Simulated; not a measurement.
# PtCoF6, PBE: a self-consistent calculation at fixed positions

Program: an electronic-structure code (development build), plane waves with its own PAW datasets. The cell matches entry 1536613 of the Crystallography Open Database, at 1.028 times its volume per atom.

## Input

Lengths are in Å, energies in eV and positions fractional. Keys for the starting density, mixing and convergence are left out.

```yaml
crystal:
  lattice:
    - [5.045528, 0.0, 0.0]
    - [-2.522764, 4.369558, 0.0]
    - [0.0, -2.913036, 4.645246]
  atoms:
    - { symbol: Pt, position: [0.0, 0.0, 0.0] }
    - { symbol: Co, position: [0.5, 0.0, 0.5] }
    - { symbol: F, position: [0.236, 0.876, 0.751] }
    - { symbol: F, position: [0.875, 0.111, 0.751] }
    - { symbol: F, position: [0.64, 0.515, 0.751] }
    - { symbol: F, position: [0.764, 0.124, 0.249] }
    - { symbol: F, position: [0.125, 0.889, 0.249] }
    - { symbol: F, position: [0.36, 0.485, 0.249] }
kpoints:
  mp_grid: { grid: [4, 5, 4], shift: [0.5, 0.0, 0.0] }
magnetization:
  spin_polarized: true
  magnetic_field: 20.42
scf:
  occupations: { method: methfessel_paxton, width: 0.0922 }
hamiltonian:
  pseudopotentials: { kind: paw }
  xc: pbe
basis:
  ecutwfc: 420
```

## Result

- Free energy: -22494.5277 eV per cell, -2811.8160 eV per atom (its zero depends on the PAW datasets)
- Energy extrapolated to zero smearing: -22494.5277 eV per cell
- Valence electrons: 77
- k-points at the start of the run: 40
- Spin: collinear
- Total spin moment of the cell: about 3.0 μB

Electrons near each atom are the smooth valence density's integral over a sphere (radii in Å: Pt 1.40, Co 1.39, F 0.96). The spheres may overlap, only waves up to 11 Å⁻¹ are summed, and the values aren't ionic charges. The spin moments are the program's own, from other spheres that don't overlap.

| Atom | Electrons | Spin moment, μB |
|---|---|---|
| Pt 1 | 17.89 | 0.04 |
| Co 2 | 16.52 | 2.51 |
| F 3 | 6.76 | 0.04 |
| F 4 | 6.76 | 0.04 |
| F 5 | 6.76 | 0.04 |
| F 6 | 6.76 | 0.04 |
| F 7 | 6.76 | 0.04 |
| F 8 | 6.76 | 0.04 |

Long-wave Fourier components of the smooth valence density, as its integral over the cell times exp(-iG·r), in electrons:

| h k l | d, Å | Re | Im |
|---|---|---|---|
| 0 0 1 | 4.645 | -0.27 | 0.00 |
| 1 0 0 | 4.169 | 1.17 | 0.00 |
| 1 -1 0 | 4.169 | 1.17 | 0.00 |
| 0 1 -1 | 4.169 | 1.17 | 0.00 |
| 1 0 -1 | 3.702 | 31.5 | 0.00 |
| 1 -1 1 | 3.702 | 31.5 | 0.00 |
| 0 1 0 | 3.702 | 31.5 | 0.00 |
| 0 1 -2 | 2.724 | 16.5 | 0.00 |
| 1 0 1 | 2.724 | 16.5 | 0.00 |
| 1 -1 -1 | 2.724 | 16.5 | 0.00 |
| 1 1 -1 | 2.523 | 6.78 | 0.00 |
| 1 -2 1 | 2.523 | 6.78 | 0.00 |
| 2 -1 0 | 2.523 | 6.78 | 0.00 |
| 0 1 1 | 2.350 | -4.05 | 0.00 |

This state isn't known to be the ground state.
